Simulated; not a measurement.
# S8Ni4Tl2Ta2Rh, PBE: a self-consistent calculation at fixed positions

Program: an electronic-structure code (development build), plane waves with its own PAW datasets. The cell is a crystal's, with a point defect. It was generated, and needn't be a real material.

## Input

Lengths are in Å, energies in eV and positions fractional. Keys for the starting density, mixing and convergence are left out.

```yaml
crystal:
  lattice:
    - [5.553635, 0.070294, 0.041777]
    - [2.661684, -9.028701, 0.005715]
    - [-0.055877, -0.012391, -7.594915]
  atoms:
    - { symbol: S, position: [0.861929, 0.781267, 0.00276] }
    - { symbol: S, position: [0.877701, 0.774674, 0.500174] }
    - { symbol: S, position: [0.642426, 0.213077, 0.999523] }
    - { symbol: S, position: [0.638921, 0.217135, 0.501263] }
    - { symbol: S, position: [0.458499, 0.594378, 0.75031] }
    - { symbol: S, position: [0.035361, 0.418599, 0.248621] }
    - { symbol: S, position: [0.273765, 0.991572, 0.747937] }
    - { symbol: S, position: [0.250919, 0.004065, 0.246301] }
    - { symbol: Ni, position: [0.101729, 0.781497, 0.754022] }
    - { symbol: Ni, position: [0.882441, 0.213859, 0.250686] }
    - { symbol: Ni, position: [0.533588, 0.996209, 0.999028] }
    - { symbol: Ni, position: [0.525948, 0.002202, 0.49984] }
    - { symbol: Tl, position: [0.072274, 0.363924, 0.738916] }
    - { symbol: Tl, position: [0.436451, 0.640093, 0.245383] }
    - { symbol: Ta, position: [0.621695, 0.768947, 0.747419] }
    - { symbol: Ta, position: [0.389532, 0.227411, 0.246348] }
    - { symbol: Rh, position: [0.053351, 0.939299, 0.46263] }
kpoints:
  mp_grid: { grid: [4, 2, 3], shift: [0.0, 0.5, 0.5] }
magnetization:
  spin_polarized: false
scf:
  occupations: { method: fermi_dirac }
  lower_state_search: "off"
hamiltonian:
  pseudopotentials: { kind: paw }
  xc: pbe
basis:
  ecutwfc: 420
```

## Result

- Free energy: -79738.9209 eV per cell, -4690.5248 eV per atom (its zero depends on the PAW datasets)
- Energy extrapolated to zero smearing: -79738.7295 eV per cell
- Valence electrons: 189
- k-points at the start of the run: 12
- Spin: not polarised

Electrons near each atom are the smooth valence density's integral over a sphere (radii in Å: S 1.32, Ni 1.38, Tl 1.40, Ta 1.40, Rh 1.40). The spheres may overlap, only waves up to 11 Å⁻¹ are summed, and the values aren't ionic charges.

| Atom | Electrons |
|---|---|
| S 1 | 5.39 |
| S 2 | 5.79 |
| S 3 | 5.43 |
| S 4 | 5.41 |
| S 5 | 5.66 |
| S 6 | 5.40 |
| S 7 | 5.41 |
| S 8 | 5.64 |
| Ni 9 | 17.87 |
| Ni 10 | 17.75 |
| Ni 11 | 17.67 |
| Ni 12 | 17.69 |
| Tl 13 | 11.07 |
| Tl 14 | 11.09 |
| Ta 15 | 11.68 |
| Ta 16 | 11.46 |
| Rh 17 | 16.61 |

Long-wave Fourier components of the smooth valence density, as its integral over the cell times exp(-iG·r), in electrons:

| h k l | d, Å | Re | Im |
|---|---|---|---|
| 0 1 0 | 9.062 | 50.5 | 7.11 |
| 0 0 1 | 7.594 | -15.1 | -3.63 |
| 0 1 1 | 5.829 | -53.8 | -7.68 |
| 0 1 -1 | 5.812 | 28.4 | -0.12 |
| 1 0 0 | 5.346 | -8.78 | -2.81 |
| 1 1 0 | 5.271 | -8.18 | 2.58 |
| 0 2 0 | 4.531 | -11.8 | 7.83 |
| 1 0 -1 | 4.403 | -20.2 | -1.46 |
| 1 1 -1 | 4.357 | -4.45 | 13.9 |
| 1 0 1 | 4.341 | -5.78 | 11.6 |
| 1 1 1 | 4.304 | -20.0 | -13.7 |
| 1 -1 0 | 4.140 | -25.6 | 3.74 |
| 1 2 0 | 4.037 | -21.0 | 18.2 |
| 0 2 1 | 3.896 | -34.6 | -10.7 |

This state isn't known to be the ground state.
